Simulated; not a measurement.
# Pr3Ga3Mg3, PBE: a self-consistent calculation at fixed positions

Program: an electronic-structure code (development build), plane waves with its own PAW datasets. The cell matches entry 7222784 of the Crystallography Open Database, at 0.980 times its volume per atom.

## Input

Lengths are in Å, energies in eV and positions fractional. Keys for the starting density, mixing and convergence are left out.

```yaml
crystal:
  lattice:
    - [3.714694, 6.434036, 0.0]
    - [-3.714694, 6.434036, 0.0]
    - [0.0, 0.0, 4.500944]
  atoms:
    - { symbol: Pr, position: [0.4232, 0.5768, 0.0] }
    - { symbol: Pr, position: [0.5768, 0.0, 0.0] }
    - { symbol: Pr, position: [0.0, 0.4232, 0.0] }
    - { symbol: Ga, position: [0.0, 0.0, 0.0] }
    - { symbol: Ga, position: [0.3333, 0.3334, 0.5] }
    - { symbol: Ga, position: [0.6667, 0.6666, 0.5] }
    - { symbol: Mg, position: [0.7567, 0.2433, 0.5] }
    - { symbol: Mg, position: [0.2433, 0.0, 0.5] }
    - { symbol: Mg, position: [0.0, 0.7567, 0.5] }
kpoints:
  mp_grid: { grid: [3, 3, 4], shift: [0.0, 0.0, 0.0] }
magnetization:
  spin_polarized: false
scf:
  occupations: { method: fermi_dirac }
  lower_state_search: "off"
hamiltonian:
  pseudopotentials: { kind: paw }
  xc: pbe
basis:
  ecutwfc: 420
```

## Result

- Free energy: -37926.3640 eV per cell, -4214.0404 eV per atom (its zero depends on the PAW datasets)
- Energy extrapolated to zero smearing: -37925.6328 eV per cell
- Valence electrons: 108
- k-points at the start of the run: 12
- Spin: not polarised

Electrons near each atom are the smooth valence density's integral over a sphere (radii in Å: Pr 1.40, Ga 1.40, Mg 1.40). The spheres may overlap, only waves up to 11 Å⁻¹ are summed, and the values aren't ionic charges.

| Atom | Electrons |
|---|---|
| Pr 1 | 10.44 |
| Pr 2 | 10.44 |
| Pr 3 | 10.44 |
| Ga 4 | 12.04 |
| Ga 5 | 12.09 |
| Ga 6 | 12.09 |
| Mg 7 | 8.96 |
| Mg 8 | 8.96 |
| Mg 9 | 8.96 |

Long-wave Fourier components of the smooth valence density, as its integral over the cell times exp(-iG·r), in electrons:

| h k l | d, Å | Re | Im |
|---|---|---|---|
| 0 1 0 | 6.434 | 1.63 | 0.00 |
| 1 1 0 | 6.434 | 1.64 | 0.00 |
| 1 0 0 | 6.434 | 1.64 | 0.00 |
| 0 0 1 | 4.501 | -10.0 | 0.00 |
| 1 2 0 | 3.715 | 14.8 | -2.17 |
| 1 -1 0 | 3.715 | 14.8 | -2.17 |
| 2 1 0 | 3.715 | 14.8 | 2.17 |
| 0 1 1 | 3.688 | 6.30 | 0.00 |
| 0 1 -1 | 3.688 | 6.30 | 0.00 |
| 1 0 1 | 3.688 | 6.29 | 0.00 |
| 1 0 -1 | 3.688 | 6.29 | 0.00 |
| 1 1 1 | 3.688 | 6.29 | 0.00 |
| 1 1 -1 | 3.688 | 6.29 | 0.00 |
| 0 2 0 | 3.217 | 5.74 | 0.00 |

This state isn't known to be the ground state.
